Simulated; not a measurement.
# NiO2K2Cl4, PBE: a self-consistent calculation at fixed positions

Program: an electronic-structure code (development build), plane waves with its own PAW datasets. The cell is a known structure type with other elements put in, then strained and with its atoms displaced. It was generated, and needn't be a real material.

## Input

Lengths are in Å, energies in eV and positions fractional. Keys for the starting density, mixing and convergence are left out.

```yaml
crystal:
  lattice:
    - [-3.439717, 3.469768, 4.361535]
    - [3.562307, -3.575563, 4.543982]
    - [3.43008, 3.565926, -4.44605]
  atoms:
    - { symbol: Ni, position: [0.972368, 0.966027, 0.965785], spin: -1.92 }
    - { symbol: O, position: [0.191745, 0.204821, 0.989047] }
    - { symbol: O, position: [0.804687, 0.770691, 0.019717] }
    - { symbol: K, position: [0.764239, 0.242844, 0.521649] }
    - { symbol: K, position: [0.274458, 0.77732, 0.491929] }
    - { symbol: Cl, position: [0.240488, 0.251826, 0.454422] }
    - { symbol: Cl, position: [0.213275, 0.750245, 0.977343] }
    - { symbol: Cl, position: [0.77764, 0.740946, 0.540765] }
    - { symbol: Cl, position: [0.79363, 0.231187, 0.002236] }
kpoints:
  mp_grid: { grid: [4, 3, 4], shift: [0.5, 0.5, 0.5] }
magnetization:
  spin_polarized: true
scf:
  occupations: { method: fermi_dirac }
  lower_state_search: "off"
hamiltonian:
  pseudopotentials: { kind: paw }
  xc: pbe
basis:
  ecutwfc: 420
```

## Result

- Free energy: -14369.9214 eV per cell, -1596.6579 eV per atom (its zero depends on the PAW datasets)
- Valence electrons: 76
- Spin: collinear
- Total spin moment of the cell: about -2.4 μB

Electrons near each atom are the smooth valence density's integral over a sphere (radii in Å: Ni 1.38, O 0.95, K 1.40, Cl 1.28). The spheres may overlap, only waves up to 11 Å⁻¹ are summed, and the values aren't ionic charges. The spin moments are the program's own, from other spheres that don't overlap.

| Atom | Electrons | Spin moment, μB |
|---|---|---|
| Ni 1 | 18.20 | -0.25 |
| O 2 | 5.29 | -0.84 |
| O 3 | 5.32 | -0.73 |
| K 4 | 7.80 | 0.00 |
| K 5 | 7.80 | 0.00 |
| Cl 6 | 6.13 | -0.06 |
| Cl 7 | 6.17 | -0.04 |
| Cl 8 | 6.25 | -0.02 |
| Cl 9 | 6.18 | -0.06 |

Long-wave Fourier components of the smooth valence density, as its integral over the cell times exp(-iG·r), in electrons:

| h k l | d, Å | Re | Im |
|---|---|---|---|
| 0 1 -1 | 5.584 | 19.6 | 0.26 |
| 0 1 0 | 5.573 | 19.9 | 3.50 |
| 1 0 0 | 5.456 | 23.4 | 2.75 |
| 1 0 -1 | 5.425 | 24.4 | -0.99 |
| 1 -1 0 | 4.964 | 13.1 | -0.56 |
| 0 0 1 | 4.953 | 12.7 | 4.22 |
| 1 1 -1 | 4.450 | 13.5 | 2.62 |
| 1 -1 1 | 3.517 | 18.9 | 1.10 |
| 1 -1 -1 | 3.495 | 18.2 | -2.17 |
| 0 2 -1 | 3.376 | 15.2 | 0.28 |
| 1 1 0 | 3.315 | 15.6 | 3.22 |
| 1 1 -2 | 3.306 | 16.4 | -3.16 |
| 2 0 -1 | 3.255 | 17.3 | -0.89 |
| 1 -2 1 | 2.997 | 15.7 | -0.66 |

This state isn't known to be the ground state.
